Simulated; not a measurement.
# CoN6C6H3, BLYP: a self-consistent calculation at fixed positions

Program: an electronic-structure code (development build), plane waves with its own PAW datasets. The cell is strained, with displaced atoms. It was generated, and needn't be a real material.

## Input

Lengths are in Å, energies in eV and positions fractional. Keys for the starting density, mixing and convergence are left out.

```yaml
crystal:
  lattice:
    - [6.184201, -0.006303, 0.002933]
    - [-3.097559, 5.468533, 0.037563]
    - [0.002616, 0.040196, 5.719732]
  atoms:
    - { symbol: Co, position: [0.003444, 0.000862, 0.004506] }
    - { symbol: "N", position: [0.375069, 0.999906, 0.323809] }
    - { symbol: "N", position: [0.999748, 0.387836, 0.320441] }
    - { symbol: "N", position: [0.635743, 0.626383, 0.323775] }
    - { symbol: "N", position: [0.989702, 0.62435, 0.687866] }
    - { symbol: "N", position: [0.626946, 0.000857, 0.67389] }
    - { symbol: "N", position: [0.375641, 0.378088, 0.673136] }
    - { symbol: C, position: [0.232191, 0.986521, 0.19753] }
    - { symbol: C, position: [0.00146, 0.233725, 0.192081] }
    - { symbol: C, position: [0.763851, 0.764978, 0.196145] }
    - { symbol: C, position: [0.999208, 0.76326, 0.808138] }
    - { symbol: C, position: [0.75165, 0.992029, 0.809817] }
    - { symbol: C, position: [0.246045, 0.245125, 0.803798] }
    - { symbol: H, position: [0.505475, 0.006867, 0.502167] }
    - { symbol: H, position: [0.004785, 0.503253, 0.501998] }
    - { symbol: H, position: [0.500748, 0.50299, 0.501318] }
kpoints:
  mp_grid: { grid: [4, 4, 3], shift: [0.5, 0.0, 0.0] }
magnetization:
  spin_polarized: true
scf:
  occupations: { method: cold, width: 0.2143 }
hamiltonian:
  pseudopotentials: { kind: paw }
  xc: blyp
basis:
  ecutwfc: 420
```

## Result

- Free energy: -9000.0314 eV per cell, -562.5020 eV per atom (its zero depends on the PAW datasets)
- Energy extrapolated to zero smearing: -9000.0314 eV per cell
- Valence electrons: 74
- k-points at the start of the run: 24
- Spin: collinear, with every site's spin moment under 0.01 μB

Electrons near each atom are the smooth valence density's integral over a sphere (radii in Å: Co 1.39, N 1.02, C 1.06, H 0.66). The spheres may overlap, only waves up to 11 Å⁻¹ are summed, and the values aren't ionic charges.

| Atom | Electrons |
|---|---|
| Co 1 | 18.62 |
| N 2 | 5.53 |
| N 3 | 5.25 |
| N 4 | 5.55 |
| N 5 | 5.55 |
| N 6 | 5.53 |
| N 7 | 5.56 |
| C 8 | 4.88 |
| C 9 | 4.42 |
| C 10 | 4.91 |
| C 11 | 4.92 |
| C 12 | 4.82 |
| C 13 | 4.86 |
| H 14 | 0.73 |
| H 15 | 0.67 |
| H 16 | 0.72 |

Long-wave Fourier components of the smooth valence density, as the integral over the cell of the density times exp(-iG·r), in electrons:

| h k l | d, Å | Re | Im |
|---|---|---|---|
| 0 0 1 | 5.719 | 8.24 | -0.45 |
| 0 1 0 | 5.465 | 18.2 | 0.68 |
| 1 -1 0 | 5.387 | 18.3 | -0.91 |
| 1 0 0 | 5.378 | 18.4 | 0.22 |
| 0 1 1 | 3.979 | 18.7 | -0.49 |
| 1 -1 -1 | 3.933 | 18.3 | 0.01 |
| 1 0 1 | 3.933 | 18.6 | -1.20 |
| 0 1 -1 | 3.924 | 18.0 | 0.73 |
| 1 -1 1 | 3.909 | 17.8 | -0.15 |
| 1 0 -1 | 3.903 | 18.8 | 0.41 |
| 1 -2 0 | 3.142 | -1.52 | 0.02 |
| 1 1 0 | 3.136 | -1.91 | 0.17 |
| 2 -1 0 | 3.092 | -0.97 | -0.94 |
| 0 0 2 | 2.860 | -8.06 | -0.47 |

This state isn't known to be the ground state.
